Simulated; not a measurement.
# CeCl6, PBE with on-site exact exchange: a self-consistent calculation at fixed positions

Program: an electronic-structure code (development build), plane waves with its own PAW datasets. The cell is a known structure type with other elements put in, at an estimated volume. It was generated, and needn't be a real material.

## Input

Lengths are in Å, energies in eV and positions fractional. Keys for the starting density, mixing and convergence are left out.

```yaml
crystal:
  lattice:
    - [3.15950755, 5.47242504, 0.0]
    - [-3.15950755, 5.47242504, 0.0]
    - [-3.15950755, 1.82413798, 5.77098007]
  atoms:
    - { symbol: Ce, position: [0.0, 0.0, 0.0] }
    - { symbol: Cl, position: [0.375, 0.84, 0.24] }
    - { symbol: Cl, position: [0.785, 0.135, 0.24] }
    - { symbol: Cl, position: [0.08, 0.545, 0.24] }
    - { symbol: Cl, position: [0.625, 0.16, 0.76] }
    - { symbol: Cl, position: [0.215, 0.865, 0.76] }
    - { symbol: Cl, position: [0.92, 0.455, 0.76] }
kpoints:
  mp_grid: { grid: [4, 4, 3], shift: [0.0, 0.5, 0.0] }
magnetization:
  spin_polarized: true
scf:
  occupations: { method: gaussian, width: 0.1115 }
hamiltonian:
  pseudopotentials: { kind: paw }
  xc: pbe
  hubbard:
    projectors: all-electron-ortho-atomic
    sites: [{ species: Ce, l: f, exx: { coeff: 0.28 } }]
basis:
  ecutwfc: 420
```

## Result

- Free energy: -13054.1632 eV per cell, -1864.8805 eV per atom (its zero depends on the PAW datasets)
- Energy extrapolated to zero smearing: -13054.1161 eV per cell
- Valence electrons: 54
- k-points at the start of the run: 24
- Spin: collinear
- Total spin moment of the cell: about 2.0 μB

Electrons near each atom are the smooth valence density's integral over a sphere (radii in Å: Ce 1.40, Cl 1.28). The spheres may overlap, only waves up to 11 Å⁻¹ are summed, and the values aren't ionic charges. The spin moments are the program's own, from other spheres that don't overlap.

| Atom | Electrons | Spin moment, μB |
|---|---|---|
| Ce 1 | 10.12 | 0.14 |
| Cl 2 | 6.24 | 0.23 |
| Cl 3 | 6.24 | 0.23 |
| Cl 4 | 6.24 | 0.23 |
| Cl 5 | 6.24 | 0.23 |
| Cl 6 | 6.24 | 0.23 |
| Cl 7 | 6.24 | 0.23 |

Eigenvalues of the Hubbard occupation matrices (spin up; spin down):

- Ce 1 4f: 0.00 0.04 0.04 0.04 0.11 0.11 0.11; 0.00 0.04 0.04 0.04 0.07 0.09 0.09

Long-wave Fourier components of the smooth valence density, as its integral over the cell times exp(-iG·r), in electrons:

| h k l | d, Å | Re | Im |
|---|---|---|---|
| 0 0 1 | 5.771 | 11.1 | 0.00 |
| 1 0 0 | 5.218 | 12.6 | 0.00 |
| 0 1 1 | 5.218 | 12.6 | 0.00 |
| 1 1 0 | 5.218 | 12.6 | 0.00 |
| 0 1 0 | 4.626 | 10.1 | 0.00 |
| 1 0 -1 | 4.626 | 10.1 | 0.00 |
| 1 1 1 | 4.626 | 10.1 | 0.00 |
| 1 0 1 | 3.395 | 3.85 | 0.00 |
| 1 1 -1 | 3.395 | 3.85 | 0.00 |
| 0 1 2 | 3.395 | 3.85 | 0.00 |
| 1 -1 -1 | 3.159 | -5.47 | 0.00 |
| 2 1 0 | 3.159 | -5.47 | 0.00 |
| 1 2 1 | 3.159 | -5.47 | 0.00 |
| 0 1 -1 | 2.926 | 1.79 | 0.00 |

This state isn't known to be the ground state. An open f shell has many self-consistent states, and a run often ends in a higher one.
